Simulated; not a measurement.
# B4La10N12, RPBE: a self-consistent calculation at fixed positions

Program: an electronic-structure code (development build), plane waves with its own PAW datasets. The cell is strained, with displaced atoms. It was generated, and needn't be a real material.

## Input

Lengths are in Å, energies in eV and positions fractional. Keys for the starting density, mixing and convergence are left out.

```yaml
crystal:
  lattice:
    - [-0.392393, 7.208805, 0.028508]
    - [6.270535, -2.137457, -0.248275]
    - [2.600503, 3.436874, -8.842409]
  atoms:
    - { symbol: B, position: [0.174557, 0.888574, 0.585182] }
    - { symbol: B, position: [0.676977, 0.883876, 0.587839] }
    - { symbol: B, position: [0.326983, 0.110942, 0.411665] }
    - { symbol: B, position: [0.819343, 0.114578, 0.417998] }
    - { symbol: La, position: [0.503311, 0.753041, 0.37176] }
    - { symbol: La, position: [0.991878, 0.749579, 0.378363] }
    - { symbol: La, position: [0.997433, 0.243306, 0.624429] }
    - { symbol: La, position: [0.497187, 0.249831, 0.626332] }
    - { symbol: La, position: [0.248509, 0.625199, 0.809945] }
    - { symbol: La, position: [0.74922, 0.621108, 0.815095] }
    - { symbol: La, position: [0.255226, 0.376999, 0.184065] }
    - { symbol: La, position: [0.757362, 0.378769, 0.184723] }
    - { symbol: "N", position: [0.381881, 0.052955, 0.256974] }
    - { symbol: "N", position: [0.885019, 0.053575, 0.258691] }
    - { symbol: "N", position: [0.116515, 0.951665, 0.740028] }
    - { symbol: "N", position: [0.615752, 0.94636, 0.741767] }
    - { symbol: "N", position: [0.133848, 0.686132, 0.077766] }
    - { symbol: "N", position: [0.628548, 0.686747, 0.078275] }
    - { symbol: "N", position: [0.365959, 0.313969, 0.922117] }
    - { symbol: "N", position: [0.863725, 0.313376, 0.921371] }
    - { symbol: La, position: [0.998445, 0.002531, 0.004349] }
    - { symbol: La, position: [0.500779, 0.009576, 0.999877] }
    - { symbol: "N", position: [0.381555, 0.344789, 0.413505] }
    - { symbol: "N", position: [0.879565, 0.347557, 0.411907] }
    - { symbol: "N", position: [0.125161, 0.656284, 0.584337] }
    - { symbol: "N", position: [0.617723, 0.655898, 0.589233] }
kpoints:
  mp_grid: { grid: [3, 3, 2], shift: [0.0, 0.5, 0.5] }
magnetization:
  spin_polarized: false
scf:
  occupations: { method: fermi_dirac, width: 0.0767 }
  lower_state_search: "off"
hamiltonian:
  pseudopotentials: { kind: paw }
  xc: rpbe
basis:
  ecutwfc: 420
```

## Result

- Free energy: -67882.1146 eV per cell, -2610.8506 eV per atom (its zero depends on the PAW datasets)
- Energy extrapolated to zero smearing: -67882.0875 eV per cell
- Valence electrons: 182
- k-points at the start of the run: 9
- Spin: not polarised

Electrons near each atom are the smooth valence density's integral over a sphere (radii in Å: B 1.15, La 1.40, N 1.02). The spheres may overlap, only waves up to 11 Å⁻¹ are summed, and the values aren't ionic charges.

| Atom | Electrons |
|---|---|
| B 1 | 3.85 |
| B 2 | 3.99 |
| B 3 | 3.86 |
| B 4 | 3.85 |
| La 5 | 8.37 |
| La 6 | 8.37 |
| La 7 | 8.38 |
| La 8 | 8.38 |
| La 9 | 8.35 |
| La 10 | 8.36 |
| La 11 | 8.37 |
| La 12 | 8.36 |
| N 13 | 4.98 |
| N 14 | 4.97 |
| N 15 | 4.97 |
| N 16 | 4.98 |
| N 17 | 4.77 |
| N 18 | 4.77 |
| N 19 | 4.79 |
| N 20 | 4.79 |
| La 21 | 8.38 |
| La 22 | 8.40 |
| N 23 | 5.07 |
| N 24 | 5.10 |
| N 25 | 5.07 |
| N 26 | 5.13 |

Long-wave Fourier components of the smooth valence density, as its integral over the cell times exp(-iG·r), in electrons:

| h k l | d, Å | Re | Im |
|---|---|---|---|
| 0 0 1 | 8.741 | -2.51 | -0.06 |
| 1 0 1 | 6.437 | 0.03 | -0.30 |
| 1 0 0 | 6.040 | -0.25 | 0.50 |
| 0 1 1 | 5.811 | -4.92 | -0.86 |
| 0 1 0 | 5.791 | 0.65 | -0.56 |
| 1 -1 0 | 5.700 | 0.53 | -0.23 |
| 1 -1 1 | 4.950 | -0.26 | -0.30 |
| 1 -1 -1 | 4.616 | -0.35 | -0.04 |
| 1 0 2 | 4.611 | -0.54 | -0.06 |
| 0 0 2 | 4.370 | -0.38 | -0.87 |
| 0 1 2 | 4.242 | -3.25 | -1.00 |
| 0 1 -1 | 4.218 | 7.70 | -0.77 |
| 1 0 -1 | 4.193 | -0.52 | 0.16 |
| 1 1 1 | 3.860 | -0.22 | 0.58 |

This state isn't known to be the ground state.
